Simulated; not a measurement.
# Sb2HfFe2, PBE +U: a self-consistent calculation at fixed positions

Program: an electronic-structure code (development build), plane waves with its own PAW datasets. The cell is a known structure type with other elements put in, then strained and with its atoms displaced. It was generated, and needn't be a real material.

## Input

Lengths are in Å, energies in eV and positions fractional. Keys for the starting density, mixing and convergence are left out.

```yaml
crystal:
  lattice:
    - [0.0292, 4.016696, -0.053152]
    - [4.147801, 0.0292, 0.031609]
    - [2.046604, 2.093399, -5.551971]
  atoms:
    - { symbol: Sb, position: [0.392523, 0.387654, 0.230983] }
    - { symbol: Sb, position: [0.649234, 0.613253, 0.743305] }
    - { symbol: Hf, position: [0.02061, 0.972043, 0.016614] }
    - { symbol: Fe, position: [0.802446, 0.262629, 0.475292] }
    - { symbol: Fe, position: [0.251315, 0.762134, 0.486646] }
kpoints:
  mp_grid: { grid: [5, 5, 3], shift: [0.5, 0.0, 0.5] }
magnetization:
  spin_polarized: false
scf:
  occupations: { method: fermi_dirac }
  lower_state_search: "off"
hamiltonian:
  pseudopotentials: { kind: paw }
  xc: pbe
  hubbard:
    projectors: all-electron-ortho-atomic
    sites: [{ species: Fe, l: d, u_eff: 2.11 }]
basis:
  ecutwfc: 420
```

## Result

- Free energy: -37645.7154 eV per cell, -7529.1431 eV per atom (its zero depends on the PAW datasets)
- Energy extrapolated to zero smearing: -37645.6495 eV per cell
- Valence electrons: 88
- k-points at the start of the run: 38
- Spin: not polarised

Electrons near each atom are the smooth valence density's integral over a sphere (radii in Å: Sb 1.40, Hf 1.40, Fe 1.40). The spheres may overlap, only waves up to 11 Å⁻¹ are summed, and the values aren't ionic charges.

| Atom | Electrons |
|---|---|
| Sb 1 | 13.57 |
| Sb 2 | 13.46 |
| Hf 3 | 23.71 |
| Fe 4 | 16.03 |
| Fe 5 | 16.00 |

Eigenvalues of the Hubbard occupation matrices (for one spin):

- Fe 4 3d: 0.58 0.69 0.75 0.77 0.85
- Fe 5 3d: 0.57 0.69 0.73 0.78 0.86

Long-wave Fourier components of the smooth valence density, as its integral over the cell times exp(-iG·r), in electrons:

| h k l | d, Å | Re | Im |
|---|---|---|---|
| 0 0 1 | 5.539 | -5.26 | -5.74 |
| 0 1 0 | 3.904 | 3.44 | 3.57 |
| 0 1 1 | 3.864 | 4.60 | 0.27 |
| 1 0 1 | 3.807 | 0.26 | -3.64 |
| 1 0 0 | 3.744 | 9.27 | -1.35 |
| 1 1 1 | 2.906 | 11.9 | 0.96 |
| 1 -1 0 | 2.864 | 10.7 | -5.21 |
| 0 1 -1 | 2.779 | 26.8 | 3.55 |
| 0 0 2 | 2.770 | 20.9 | -0.90 |
| 1 0 2 | 2.754 | 27.7 | -4.98 |
| 0 1 2 | 2.737 | 29.1 | 1.52 |
| 1 0 -1 | 2.683 | 22.7 | -1.51 |
| 1 1 2 | 2.582 | 36.4 | -2.66 |
| 1 -1 1 | 2.575 | 36.9 | -5.66 |

This state isn't known to be the ground state.
